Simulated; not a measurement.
# MnGa7P8, PBE +U: a self-consistent calculation at fixed positions

Program: an electronic-structure code (development build), plane waves with its own PAW datasets. The cell is a crystal's, with a point defect. It was generated, and needn't be a real material.

## Input

Lengths are in Å, energies in eV and positions fractional. Keys for the starting density, mixing and convergence are left out.

```yaml
crystal:
  lattice:
    - [0.0, 5.41584114, 5.41584114]
    - [5.41584114, 0.0, 5.41584114]
    - [5.41584114, 5.41584114, 0.0]
  atoms:
    - { symbol: Mn, position: [0.0, 0.0, 0.0], spin: 4.0 }
    - { symbol: Ga, position: [0.0, 0.0, 0.5] }
    - { symbol: Ga, position: [0.0, 0.5, 0.0] }
    - { symbol: Ga, position: [0.0, 0.5, 0.5] }
    - { symbol: Ga, position: [0.5, 0.0, 0.0] }
    - { symbol: Ga, position: [0.5, 0.0, 0.5] }
    - { symbol: Ga, position: [0.5, 0.5, 0.0] }
    - { symbol: Ga, position: [0.5, 0.5, 0.5] }
    - { symbol: P, position: [0.130126738, 0.130126738, 0.130126738] }
    - { symbol: P, position: [0.130126738, 0.130126738, 0.609619785] }
    - { symbol: P, position: [0.130126738, 0.609619785, 0.130126738] }
    - { symbol: P, position: [0.125, 0.625, 0.625] }
    - { symbol: P, position: [0.609619785, 0.130126738, 0.130126738] }
    - { symbol: P, position: [0.625, 0.125, 0.625] }
    - { symbol: P, position: [0.625, 0.625, 0.125] }
    - { symbol: P, position: [0.625, 0.625, 0.625] }
kpoints:
  mp_grid: { grid: [3, 3, 3], shift: [0.0, 0.0, 0.0] }
magnetization:
  spin_polarized: true
scf:
  occupations: { method: fermi_dirac, width: 0.0902 }
hamiltonian:
  pseudopotentials: { kind: paw }
  xc: pbe
  hubbard:
    projectors: all-electron-ortho-atomic
    sites: [{ species: Mn, l: d, u_eff: 2.16 }]
basis:
  ecutwfc: 420
```

## Result

- Free energy: -36429.6995 eV per cell, -2276.8562 eV per atom (its zero depends on the PAW datasets)
- Energy extrapolated to zero smearing: -36429.6696 eV per cell
- Valence electrons: 146
- k-points at the start of the run: 4
- Spin: collinear
- Total spin moment of the cell: about 4.0 μB

Electrons near each atom are the smooth valence density's integral over a sphere (radii in Å: Mn 1.40, Ga 1.40, P 1.39). The spheres may overlap, only waves up to 11 Å⁻¹ are summed, and the values aren't ionic charges. The spin moments are the program's own, from other spheres that don't overlap.

| Atom | Electrons | Spin moment, μB |
|---|---|---|
| Mn 1 | 14.21 | 3.92 |
| Ga 2 | 12.39 | 0.01 |
| Ga 3 | 12.39 | 0.01 |
| Ga 4 | 12.39 | 0.01 |
| Ga 5 | 12.39 | 0.01 |
| Ga 6 | 12.39 | 0.01 |
| Ga 7 | 12.39 | 0.01 |
| Ga 8 | 12.34 | 0.00 |
| P 9 | 4.72 | -0.07 |
| P 10 | 4.72 | -0.07 |
| P 11 | 4.72 | -0.07 |
| P 12 | 4.71 | -0.01 |
| P 13 | 4.72 | -0.07 |
| P 14 | 4.71 | -0.01 |
| P 15 | 4.71 | -0.01 |
| P 16 | 4.71 | -0.01 |

Eigenvalues of the Hubbard occupation matrices (spin up; spin down):

- Mn 1 3d: 0.95 0.95 0.95 0.99 0.99; 0.03 0.03 0.16 0.16 0.16

Long-wave Fourier components of the smooth valence density, as its integral over the cell times exp(-iG·r), in electrons:

| h k l | d, Å | Re | Im |
|---|---|---|---|
| 0 0 1 | 6.254 | 1.32 | -0.59 |
| 0 1 0 | 6.254 | 1.32 | -0.59 |
| 1 0 0 | 6.254 | 1.32 | -0.59 |
| 1 1 1 | 6.254 | 1.32 | 0.59 |
| 0 1 1 | 5.416 | 0.80 | 0.00 |
| 1 0 1 | 5.416 | 0.80 | 0.00 |
| 1 1 0 | 5.416 | 0.80 | 0.00 |
| 0 1 -1 | 3.830 | 1.59 | 0.00 |
| 1 0 -1 | 3.830 | 1.59 | 0.00 |
| 1 1 2 | 3.830 | 1.59 | 0.00 |
| 1 -1 0 | 3.830 | 1.59 | 0.00 |
| 1 2 1 | 3.830 | 1.59 | 0.00 |
| 2 1 1 | 3.830 | 1.59 | 0.00 |
| 0 1 2 | 3.266 | 1.28 | 0.15 |

This state isn't known to be the ground state.
